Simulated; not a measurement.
# O6Sb2Cu2, r2SCANh: a self-consistent calculation at fixed positions

Program: an electronic-structure code (development build), plane waves with its own PAW datasets. The cell is a known structure type with other elements put in, at an estimated volume. It was generated, and needn't be a real material.

## Input

Lengths are in Å, energies in eV and positions fractional. Keys for the starting density, mixing and convergence are left out.

```yaml
crystal:
  lattice:
    - [5.186299, 0.0, 0.0]
    - [0.0, 9.184071, 0.0]
    - [0.0, 0.0, 3.165803]
  atoms:
    - { symbol: O, position: [0.807, 0.153, 0.5] }
    - { symbol: O, position: [0.193, 0.653, 0.5] }
    - { symbol: O, position: [0.302, 0.0, 0.0] }
    - { symbol: O, position: [0.698, 0.5, 0.0] }
    - { symbol: Sb, position: [0.08, 0.0, 0.5] }
    - { symbol: Sb, position: [0.92, 0.5, 0.5] }
    - { symbol: Cu, position: [0.5, 0.25, 0.0] }
    - { symbol: Cu, position: [0.5, 0.75, 0.0] }
    - { symbol: O, position: [0.807, 0.847, 0.5] }
    - { symbol: O, position: [0.193, 0.347, 0.5] }
kpoints:
  mp_grid: { grid: [3, 1, 4], shift: [0, 0, 0] }
magnetization:
  spin_polarized: false
scf:
  occupations: { method: methfessel_paxton, width: 0.0825 }
hamiltonian:
  pseudopotentials: { kind: paw }
  xc: r2scanh
basis:
  ecutwfc: 500
```

## Result

The hybrid ran on the mesh above. Its free energy and density were then corrected to a 4×2×6 mesh, by adding the change that an r2SCAN run showed between the two meshes.

- Free energy: -29657.0475 eV per cell, -2965.7048 eV per atom (its zero depends on the PAW datasets)
- Valence electrons: 104
- k-points at the start of the run: 6
- Spin: not polarised

Electrons near each atom are the smooth valence density's integral over a sphere (radii in Å: O 0.95, Sb 1.40, Cu 1.40). The spheres may overlap, only waves up to 11 Å⁻¹ are summed, and the values aren't ionic charges.

| Atom | Electrons |
|---|---|
| O 1 | 5.56 |
| O 2 | 5.56 |
| O 3 | 5.73 |
| O 4 | 5.73 |
| Sb 5 | 13.46 |
| Sb 6 | 13.46 |
| Cu 7 | 17.90 |
| Cu 8 | 17.90 |
| O 9 | 5.56 |
| O 10 | 5.56 |

Long-wave Fourier components of the smooth valence density, as its integral over the cell times exp(-iG·r), in electrons:

| h k l | d, Å | Re | Im |
|---|---|---|---|
| 1 0 0 | 5.186 | -9.03 | 0.00 |
| 0 2 0 | 4.592 | -7.73 | 0.00 |
| 1 1 0 | 4.516 | 0.00 | -8.91 |
| 1 -1 0 | 4.516 | 0.00 | -8.91 |
| 1 2 0 | 3.438 | 41.7 | 0.00 |
| 1 -2 0 | 3.438 | 41.7 | 0.00 |
| 0 0 1 | 3.166 | 2.44 | 0.00 |
| 1 0 1 | 2.702 | -50.4 | 0.00 |
| 1 0 -1 | 2.702 | -50.4 | 0.00 |
| 1 3 0 | 2.636 | 0.00 | -30.0 |
| 1 -3 0 | 2.636 | 0.00 | -30.0 |
| 0 2 1 | 2.606 | -29.3 | 0.00 |
| 0 2 -1 | 2.606 | -29.3 | 0.00 |
| 2 0 0 | 2.593 | 17.0 | 0.00 |

This state isn't known to be the ground state.
